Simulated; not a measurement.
# Ca4Sb2, PBE: a self-consistent calculation at fixed positions

Program: an electronic-structure code (development build), plane waves with its own PAW datasets. The cell is a crystal's, with a point defect. It was generated, and needn't be a real material.

## Input

Lengths are in Å, energies in eV and positions fractional. Keys for the starting density, mixing and convergence are left out.

```yaml
crystal:
  lattice:
    - [-0.019649, 4.796233, 0.058922]
    - [4.666785, -0.019649, -0.018445]
    - [2.355792, 2.285351, -7.976411]
  atoms:
    - { symbol: Ca, position: [0.498542, 0.010776, 0.054063] }
    - { symbol: Ca, position: [0.009268, 0.394913, 0.989983] }
    - { symbol: Ca, position: [0.328343, 0.214668, 0.376116] }
    - { symbol: Ca, position: [0.735227, 0.648714, 0.641493] }
    - { symbol: Sb, position: [0.102355, 0.140811, 0.747975] }
    - { symbol: Sb, position: [0.918565, 0.883903, 0.297694] }
kpoints:
  mp_grid: { grid: [4, 4, 3], shift: [0.0, 0.0, 0.0] }
magnetization:
  spin_polarized: false
scf:
  occupations: { method: fermi_dirac }
  lower_state_search: "off"
hamiltonian:
  pseudopotentials: { kind: paw }
  xc: pbe
basis:
  ecutwfc: 420
```

## Result

- Free energy: -20239.2143 eV per cell, -3373.2024 eV per atom (its zero depends on the PAW datasets)
- Energy extrapolated to zero smearing: -20239.1877 eV per cell
- Valence electrons: 70
- k-points at the start of the run: 26
- Spin: not polarised

Electrons near each atom are the smooth valence density's integral over a sphere (radii in Å: Ca 1.40, Sb 1.40). The spheres may overlap, only waves up to 11 Å⁻¹ are summed, and the values aren't ionic charges.

| Atom | Electrons |
|---|---|
| Ca 1 | 8.55 |
| Ca 2 | 8.68 |
| Ca 3 | 8.51 |
| Ca 4 | 8.48 |
| Sb 5 | 13.32 |
| Sb 6 | 13.38 |

Long-wave Fourier components of the smooth valence density, as its integral over the cell times exp(-iG·r), in electrons:

| h k l | d, Å | Re | Im |
|---|---|---|---|
| 0 0 1 | 7.995 | 1.21 | -1.14 |
| 1 0 0 | 4.625 | 15.6 | -0.96 |
| 1 0 1 | 4.561 | 2.32 | 2.38 |
| 0 1 1 | 4.489 | 6.91 | -14.1 |
| 0 1 0 | 4.470 | 14.7 | -7.56 |
| 0 0 2 | 3.997 | -9.11 | 2.60 |
| 1 0 -1 | 3.610 | -2.08 | -5.74 |
| 0 1 2 | 3.525 | -4.66 | 1.61 |
| 1 0 2 | 3.521 | -5.33 | 7.37 |
| 0 1 -1 | 3.497 | -6.23 | 2.10 |
| 1 -1 0 | 3.358 | 18.4 | -3.36 |
| 1 1 1 | 3.331 | 18.6 | -4.66 |
| 1 -1 -1 | 3.122 | -13.8 | 5.85 |
| 1 1 0 | 3.087 | -16.8 | -5.74 |

This state isn't known to be the ground state.
